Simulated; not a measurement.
# Cu2O4Cs4, r2SCAN: a self-consistent calculation at fixed positions

Program: an electronic-structure code (development build), plane waves with its own PAW datasets. The cell matches entry 1536867 of the Crystallography Open Database, at 1.028 times its volume per atom.

## Input

Lengths are in Å, energies in eV and positions fractional. Keys for the starting density, mixing and convergence are left out.

```yaml
crystal:
  lattice:
    - [0.0, 4.0131396, 0.0]
    - [2.0065698, -2.0065698, 7.34564992]
    - [-4.0131396, 0.0, 14.69129983]
  atoms:
    - { symbol: Cu, position: [0.0, 0.0, 0.0], spin: 1.0 }
    - { symbol: Cu, position: [0.5, 0.0, 0.5], spin: -1.0 }
    - { symbol: O, position: [0.25, 0.5, 0.75] }
    - { symbol: O, position: [0.75, 0.5, 0.25] }
    - { symbol: O, position: [0.0, 0.0, 0.5] }
    - { symbol: O, position: [0.5, 0.0, 0.0] }
    - { symbol: Cs, position: [0.375, 0.75, 0.875] }
    - { symbol: Cs, position: [0.875, 0.75, 0.375] }
    - { symbol: Cs, position: [0.125, 0.25, 0.625] }
    - { symbol: Cs, position: [0.625, 0.25, 0.125] }
kpoints:
  mp_grid: { grid: [5, 5, 3], shift: [0.0, 0.5, 0.0] }
magnetization:
  spin_polarized: true
scf:
  occupations: { method: cold, width: 0.036 }
hamiltonian:
  pseudopotentials: { kind: paw }
  xc: r2scan
basis:
  ecutwfc: 500
```

## Result

- Free energy: -38261.5876 eV per cell, -3826.1588 eV per atom (its zero depends on the PAW datasets)
- Energy extrapolated to zero smearing: -38261.5877 eV per cell
- Valence electrons: 98
- k-points at the start of the run: 24
- Spin: collinear
- Total spin moment of the cell: about -2.0 μB

Electrons near each atom are the smooth valence density's integral over a sphere (radii in Å: Cu 1.40, O 0.95, Cs 1.40). The spheres may overlap, only waves up to 11 Å⁻¹ are summed, and the values aren't ionic charges. The spin moments are the program's own, from other spheres that don't overlap.

| Atom | Electrons | Spin moment, μB |
|---|---|---|
| Cu 1 | 18.59 | 0.10 |
| Cu 2 | 18.60 | -0.17 |
| O 3 | 5.43 | -0.51 |
| O 4 | 5.43 | -0.51 |
| O 5 | 5.43 | -0.54 |
| O 6 | 5.44 | -0.44 |
| Cs 7 | 7.01 | 0.00 |
| Cs 8 | 7.01 | 0.00 |
| Cs 9 | 7.01 | 0.00 |
| Cs 10 | 7.01 | 0.00 |

Long-wave Fourier components of the smooth valence density, as its integral over the cell times exp(-iG·r), in electrons:

| h k l | d, Å | Re | Im |
|---|---|---|---|
| 0 1 2 | 7.346 | 30.5 | 0.00 |
| 0 1 0 | 3.871 | 31.6 | 0.00 |
| 1 0 1 | 3.871 | 31.6 | 0.00 |
| 1 -1 -1 | 3.871 | 31.6 | 0.00 |
| 0 0 2 | 3.871 | 31.6 | 0.00 |
| 0 2 4 | 3.673 | 68.4 | 0.00 |
| 0 2 2 | 3.104 | 29.2 | 0.00 |
| 1 1 3 | 3.104 | 29.2 | 0.00 |
| 1 -2 -3 | 3.104 | 29.2 | 0.00 |
| 0 1 4 | 3.104 | 29.2 | 0.00 |
| 1 0 -1 | 2.838 | 0.90 | 0.00 |
| 1 -1 1 | 2.838 | 0.90 | 0.00 |
| 1 1 1 | 2.647 | 19.6 | 0.00 |
| 1 -2 -1 | 2.647 | 19.6 | 0.00 |

This state isn't known to be the ground state.
